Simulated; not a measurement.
# TbPd2Si2, a composed functional: a self-consistent calculation at fixed positions

Program: an electronic-structure code (development build), plane waves with its own PAW datasets. The cell is strained, with displaced atoms. It was generated, and needn't be a real material.

## Input

Lengths are in Å, energies in eV and positions fractional. Keys for the starting density, mixing and convergence are left out.

```yaml
crystal:
  lattice:
    - [-0.021552, 3.960646, -0.086472]
    - [4.018741, -0.021552, -0.110606]
    - [2.133346, 2.074896, -5.125994]
  atoms:
    - { symbol: Tb, position: [0.992964, 0.988635, 0.012547] }
    - { symbol: Pd, position: [0.744205, 0.261668, 0.502172] }
    - { symbol: Pd, position: [0.253828, 0.742015, 0.502245] }
    - { symbol: Si, position: [0.385392, 0.371324, 0.240126] }
    - { symbol: Si, position: [0.622174, 0.61692, 0.762039] }
kpoints:
  mp_grid: { grid: [5, 5, 4], shift: [0.5, 0.0, 0.0] }
magnetization:
  spin_polarized: false
scf:
  occupations: { method: cold, width: 0.0343 }
  lower_state_search: "off"
hamiltonian:
  pseudopotentials: { kind: paw }
  xc: { exchange: { b88: 0.43, rpw86: 0.57 }, correlation: pbe }
basis:
  ecutwfc: 420
```

## Result

- Free energy: -25291.3859 eV per cell, -5058.2772 eV per atom (its zero depends on the PAW datasets)
- Energy extrapolated to zero smearing: -25291.3860 eV per cell
- Valence electrons: 63
- k-points at the start of the run: 51
- Spin: not polarised

Electrons near each atom are the smooth valence density's integral over a sphere (radii in Å: Tb 1.40, Pd 1.40, Si 1.40). The spheres may overlap, only waves up to 11 Å⁻¹ are summed, and the values aren't ionic charges.

| Atom | Electrons |
|---|---|
| Tb 1 | 16.93 |
| Pd 2 | 17.73 |
| Pd 3 | 17.75 |
| Si 4 | 3.92 |
| Si 5 | 3.91 |

Long-wave Fourier components of the smooth valence density, as its integral over the cell times exp(-iG·r), in electrons:

| h k l | d, Å | Re | Im |
|---|---|---|---|
| 0 0 1 | 5.018 | -14.6 | -0.81 |
| 0 1 1 | 3.799 | 12.5 | -0.23 |
| 1 0 1 | 3.737 | 11.7 | -0.39 |
| 0 1 0 | 3.659 | 9.15 | 0.88 |
| 1 0 0 | 3.629 | 9.92 | 0.64 |
| 1 -1 0 | 2.836 | -9.23 | -0.82 |
| 1 1 1 | 2.801 | -9.28 | 0.84 |
| 0 1 2 | 2.642 | 10.0 | -0.83 |
| 1 0 2 | 2.611 | 10.5 | -1.19 |
| 1 1 2 | 2.521 | 29.9 | -1.08 |
| 0 0 2 | 2.509 | 28.4 | -2.10 |
| 0 1 -1 | 2.504 | 11.7 | 1.52 |
| 1 0 -1 | 2.502 | 11.1 | 1.21 |
| 1 -1 -1 | 2.477 | 29.3 | 1.12 |

This state isn't known to be the ground state.
